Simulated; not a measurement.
# O3Ho2, PBEsol with spin-orbit coupling: a self-consistent calculation at fixed positions

Program: an electronic-structure code (development build), plane waves with its own PAW datasets. The cell is a known structure type with other elements put in, at an estimated volume. It was generated, and needn't be a real material.

## Input

Lengths are in Å, energies in eV and positions fractional. Keys for the starting density, mixing and convergence are left out.

```yaml
crystal:
  lattice:
    - [1.94871, 3.375263, 0.0]
    - [-1.94871, 3.375263, 0.0]
    - [0.0, 0.0, 6.009466]
  atoms:
    - { symbol: O, position: [0.0, 0.0, 0.0] }
    - { symbol: O, position: [0.3333, 0.3334, 0.6488] }
    - { symbol: O, position: [0.6667, 0.6666, 0.3512] }
    - { symbol: Ho, position: [0.3333, 0.3334, 0.2422], spin: 4, spin_axis: [-0.5857, 0.00458, -0.81051] }
    - { symbol: Ho, position: [0.6667, 0.6666, 0.7578], spin: 4, spin_axis: [-0.5857, 0.00458, -0.81051] }
kpoints:
  mp_grid: { grid: [5, 5, 3], shift: [0.0, 0.0, 0.5] }
magnetization:
  noncollinear: true
  spin_orbit: true
scf:
  occupations: { method: fermi_dirac }
hamiltonian:
  pseudopotentials: { kind: paw_fr }
  xc: pbesol
basis:
  ecutwfc: 420
```

## Result

- Free energy: -24132.1675 eV per cell, -4826.4335 eV per atom (its zero depends on the PAW datasets)
- Energy extrapolated to zero smearing: -24132.1227 eV per cell
- Valence electrons: 60
- k-points at the start of the run: 38
- Spin: spinor wavefunctions
- Total spin moment of the cell: about (-6.4, -3.5, -2.0) μB

Electrons near each atom are the smooth valence density's integral over a sphere (radii in Å: O 0.95, Ho 1.40). The spheres may overlap, only waves up to 11 Å⁻¹ are summed, and the values aren't ionic charges. The spin moments are the program's own, under a smooth weight round each atom that overlaps its neighbours', so an atom can show some of a neighbour's spin and they needn't add up to the total.

| Atom | Electrons | Spin moment (x, y, z), μB |
|---|---|---|
| O 1 | 5.52 | -0.07, -0.04, -0.02 |
| O 2 | 5.62 | -0.11, -0.06, -0.04 |
| O 3 | 5.62 | -0.11, -0.06, -0.04 |
| Ho 4 | 18.73 | -2.99, -1.67, -0.95 |
| Ho 5 | 18.73 | -2.99, -1.67, -0.95 |

Long-wave Fourier components of the smooth valence density, as its integral over the cell times exp(-iG·r), in electrons:

| h k l | d, Å | Re | Im |
|---|---|---|---|
| 0 0 1 | 6.010 | 0.69 | 0.00 |
| 1 0 0 | 3.375 | -14.5 | 0.00 |
| 0 1 0 | 3.375 | -14.5 | 0.00 |
| 1 1 0 | 3.375 | -14.5 | 0.00 |
| 0 0 2 | 3.005 | -25.0 | 0.00 |
| 0 1 1 | 2.943 | -10.2 | 0.00 |
| 0 1 -1 | 2.943 | 23.2 | 0.00 |
| 1 0 1 | 2.943 | -10.2 | 0.00 |
| 1 0 -1 | 2.943 | 23.2 | 0.00 |
| 1 1 1 | 2.943 | 23.2 | 0.00 |
| 1 1 -1 | 2.943 | -10.2 | 0.00 |
| 1 0 2 | 2.244 | 7.44 | 0.00 |
| 1 0 -2 | 2.244 | 22.6 | 0.00 |
| 0 1 2 | 2.244 | 7.45 | 0.00 |

This state isn't known to be the ground state. An open f shell has many self-consistent states, and a run often ends in a higher one.
